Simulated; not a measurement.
# Ga4ErV2, a composed functional: a self-consistent calculation at fixed positions

Program: an electronic-structure code (development build), plane waves with its own PAW datasets. The cell is a slab in vacuum. It was generated, and needn't be a real material.

## Input

Lengths are in Å, energies in eV and positions fractional. Keys for the starting density, mixing and convergence are left out.

```yaml
crystal:
  lattice:
    - [5.398095, 0.0, 0.0]
    - [1.710067, -5.081793, 0.0]
    - [0.0, 0.0, 16.156003]
  atoms:
    - { symbol: Ga, position: [0.814147, 0.436789, 0.108731] }
    - { symbol: Ga, position: [0.012241, 0.661808, 0.213573] }
    - { symbol: Ga, position: [0.599347, 0.083913, 0.219238] }
    - { symbol: Ga, position: [0.415163, 0.840356, 0.114694] }
    - { symbol: Er, position: [0.976672, 0.940779, 0.027622] }
    - { symbol: V, position: [0.091504, 0.143982, 0.232295] }
    - { symbol: V, position: [0.319573, 0.351558, 0.096009] }
kpoints:
  mp_grid: { grid: [4, 4, 1], shift: [0.5, 0.0, 0.0] }
magnetization:
  spin_polarized: false
scf:
  occupations: { method: fermi_dirac, width: 0.0892 }
  lower_state_search: "off"
hamiltonian:
  pseudopotentials: { kind: paw }
  xc: { exchange: rpbe, correlation: lyp }
basis:
  ecutwfc: 420
```

## Result

- Free energy: -33075.1662 eV per cell, -4725.0237 eV per atom (its zero depends on the PAW datasets)
- Energy extrapolated to zero smearing: -33074.8098 eV per cell
- Valence electrons: 100
- k-points at the start of the run: 8
- Spin: not polarised

Electrons near each atom are the smooth valence density's integral over a sphere (radii in Å: Ga 1.40, Er 1.40, V 1.40). The spheres may overlap, only waves up to 11 Å⁻¹ are summed, and the values aren't ionic charges.

| Atom | Electrons |
|---|---|
| Ga 1 | 12.24 |
| Ga 2 | 12.07 |
| Ga 3 | 12.08 |
| Ga 4 | 12.25 |
| Er 5 | 20.01 |
| V 6 | 11.91 |
| V 7 | 11.96 |

Long-wave Fourier components of the smooth valence density, as its integral over the cell times exp(-iG·r), in electrons:

| h k l | d, Å | Re | Im |
|---|---|---|---|
| 0 0 1 | 16.156 | 58.1 | -65.3 |
| 0 0 2 | 8.078 | -6.47 | -55.2 |
| 0 0 3 | 5.385 | -15.1 | -11.2 |
| 1 0 0 | 5.116 | 19.5 | -2.79 |
| 0 1 0 | 5.082 | 16.8 | -1.57 |
| 1 0 1 | 4.878 | 9.43 | -9.28 |
| 1 0 -1 | 4.878 | 14.6 | 6.48 |
| 0 1 1 | 4.848 | 4.35 | -3.95 |
| 0 1 -1 | 4.848 | 14.1 | 10.2 |
| 1 1 0 | 4.369 | 1.45 | 5.33 |
| 1 0 2 | 4.322 | 1.55 | 0.33 |
| 1 0 -2 | 4.322 | 7.43 | 1.18 |
| 0 1 2 | 4.301 | 1.69 | 9.50 |
| 0 1 -2 | 4.301 | 2.74 | 6.51 |

This state isn't known to be the ground state.
